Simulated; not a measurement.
# Ho2Sb4Ag2, r2SCAN +U: a self-consistent calculation at fixed positions

Program: an electronic-structure code (development build), plane waves with its own PAW datasets. The cell is a known structure type with other elements put in, at an estimated volume. It was generated, and needn't be a real material.

## Input

Lengths are in Å, energies in eV and positions fractional. Keys for the starting density, mixing and convergence are left out.

```yaml
crystal:
  lattice:
    - [4.218359, 0.0, 0.0]
    - [0.0, 4.218359, 0.0]
    - [0.0, 0.0, 10.338717]
  atoms:
    - { symbol: Ho, position: [0.25, 0.25, 0.2651] }
    - { symbol: Ho, position: [0.75, 0.75, 0.7349] }
    - { symbol: Sb, position: [0.25, 0.25, 0.8148] }
    - { symbol: Sb, position: [0.75, 0.75, 0.1852] }
    - { symbol: Ag, position: [0.75, 0.25, 0.0] }
    - { symbol: Ag, position: [0.25, 0.75, 0.0] }
    - { symbol: Sb, position: [0.75, 0.25, 0.5] }
    - { symbol: Sb, position: [0.25, 0.75, 0.5] }
kpoints:
  mp_grid: { grid: [4, 4, 2], shift: [0.0, 0.0, 0.0] }
magnetization:
  spin_polarized: false
scf:
  occupations: { method: gaussian, width: 0.2934 }
hamiltonian:
  pseudopotentials: { kind: paw }
  xc: r2scan
  hubbard:
    projectors: all-electron-ortho-atomic
    sites: [{ species: Ag, l: d, u_eff: 3.19 }]
basis:
  ecutwfc: 500
```

## Result

- Free energy: -63865.1429 eV per cell, -7983.1429 eV per atom (its zero depends on the PAW datasets)
- Energy extrapolated to zero smearing: -63864.6928 eV per cell
- Valence electrons: 140
- k-points at the start of the run: 20 (the crystal's symmetry wasn't imposed)
- Spin: not polarised

Electrons near each atom are the smooth valence density's integral over a sphere (radii in Å: Ho 1.40, Sb 1.40, Ag 1.40). The spheres may overlap, only waves up to 11 Å⁻¹ are summed, and the values aren't ionic charges.

| Atom | Electrons |
|---|---|
| Ho 1 | 18.94 |
| Ho 2 | 18.94 |
| Sb 3 | 13.30 |
| Sb 4 | 13.30 |
| Ag 5 | 18.17 |
| Ag 6 | 18.17 |
| Sb 7 | 13.20 |
| Sb 8 | 13.20 |

Eigenvalues of the Hubbard occupation matrices (for one spin):

- Ag 5 4d: 0.98 0.98 0.99 0.99 0.99
- Ag 6 4d: 0.98 0.98 0.99 0.99 0.99

Long-wave Fourier components of the smooth valence density, as the integral over the cell of the density times exp(-iG·r), in electrons:

| h k l | d, Å | Re | Im |
|---|---|---|---|
| 0 0 1 | 10.339 | 15.6 | 0.00 |
| 0 0 2 | 5.169 | 5.72 | 0.00 |
| 0 1 1 | 3.906 | -11.6 | 0.00 |
| 0 1 -1 | 3.906 | 11.6 | 0.00 |
| 1 0 1 | 3.906 | -11.6 | 0.00 |
| 1 0 -1 | 3.906 | 11.6 | 0.00 |
| 0 0 3 | 3.446 | -2.21 | 0.00 |
| 0 1 2 | 3.268 | 19.3 | 0.00 |
| 0 1 -2 | 3.268 | -19.3 | 0.00 |
| 1 0 2 | 3.268 | 19.3 | 0.00 |
| 1 0 -2 | 3.268 | -19.3 | 0.00 |
| 1 1 0 | 2.983 | -1.57 | 0.00 |
| 1 -1 0 | 2.983 | 1.57 | 0.00 |
| 1 1 1 | 2.866 | 3.10 | 0.00 |

This state isn't known to be the ground state. Spin polarisation was switched off, and a magnetic state may lie much lower.
